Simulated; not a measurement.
# BeSn, r2SCAN: a self-consistent calculation at fixed positions

Program: an electronic-structure code (development build), plane waves with its own PAW datasets. The system is an isolated atom, molecule or cluster in a periodic box.

## Input

Lengths are in Å, energies in eV and positions fractional. Keys for the starting density, mixing and convergence are left out.

```yaml
crystal:
  lattice:
    - [11.747331, 0.0, 0.0]
    - [0.0, 11.747331, 0.0]
    - [0.0, 0.0, 11.747331]
  atoms:
    - { symbol: Be, position: [0.5, 0.5, 0.400625402], spin: 2.0 }
    - { symbol: Sn, position: [0.5, 0.5, 0.599374598] }
kpoints:
  mp_grid: { grid: [1, 1, 1], shift: [0.0, 0.0, 0.0] }
magnetization:
  spin_polarized: true
scf:
  occupations: { method: gaussian, width: 0.1253 }
hamiltonian:
  pseudopotentials: { kind: paw }
  xc: r2scan
basis:
  ecutwfc: 500
```

## Result

- Free energy: -6126.4200 eV per cell, -3063.2100 eV per atom (its zero depends on the PAW datasets)
- Energy extrapolated to zero smearing: -6126.4200 eV per cell
- Valence electrons: 16
- k-points at the start of the run: 1
- Spin: collinear
- Total spin moment of the cell: about 2.0 μB

Electrons near each atom are the smooth valence density's integral over a sphere (radii in Å: Be 1.31, Sn 1.40). The spheres may overlap, only waves up to 11 Å⁻¹ are summed, and the values aren't ionic charges. The spin moments are the program's own, from other spheres that don't overlap.

| Atom | Electrons | Spin moment, μB |
|---|---|---|
| Be 1 | 1.25 | 0.07 |
| Sn 2 | 12.10 | 0.24 |

Long-wave Fourier components of the smooth valence density, as its integral over the cell times exp(-iG·r), in electrons:

| h k l | d, Å | Re | Im |
|---|---|---|---|
| 0 0 1 | 11.747 | -12.4 | 6.88 |
| 0 1 0 | 11.747 | -15.1 | 0.00 |
| 1 0 0 | 11.747 | -15.1 | 0.00 |
| 0 1 1 | 8.307 | 11.8 | -6.63 |
| 0 1 -1 | 8.307 | 11.8 | 6.63 |
| 1 0 1 | 8.307 | 11.8 | -6.63 |
| 1 0 -1 | 8.307 | 11.8 | 6.63 |
| 1 1 0 | 8.307 | 14.4 | 0.00 |
| 1 -1 0 | 8.307 | 14.4 | 0.00 |
| 1 1 1 | 6.782 | -11.2 | 6.41 |
| 1 1 -1 | 6.782 | -11.2 | -6.41 |
| 1 -1 1 | 6.782 | -11.2 | 6.41 |
| 1 -1 -1 | 6.782 | -11.2 | -6.41 |
| 0 0 2 | 5.874 | 4.41 | -10.0 |

This state isn't known to be the ground state.
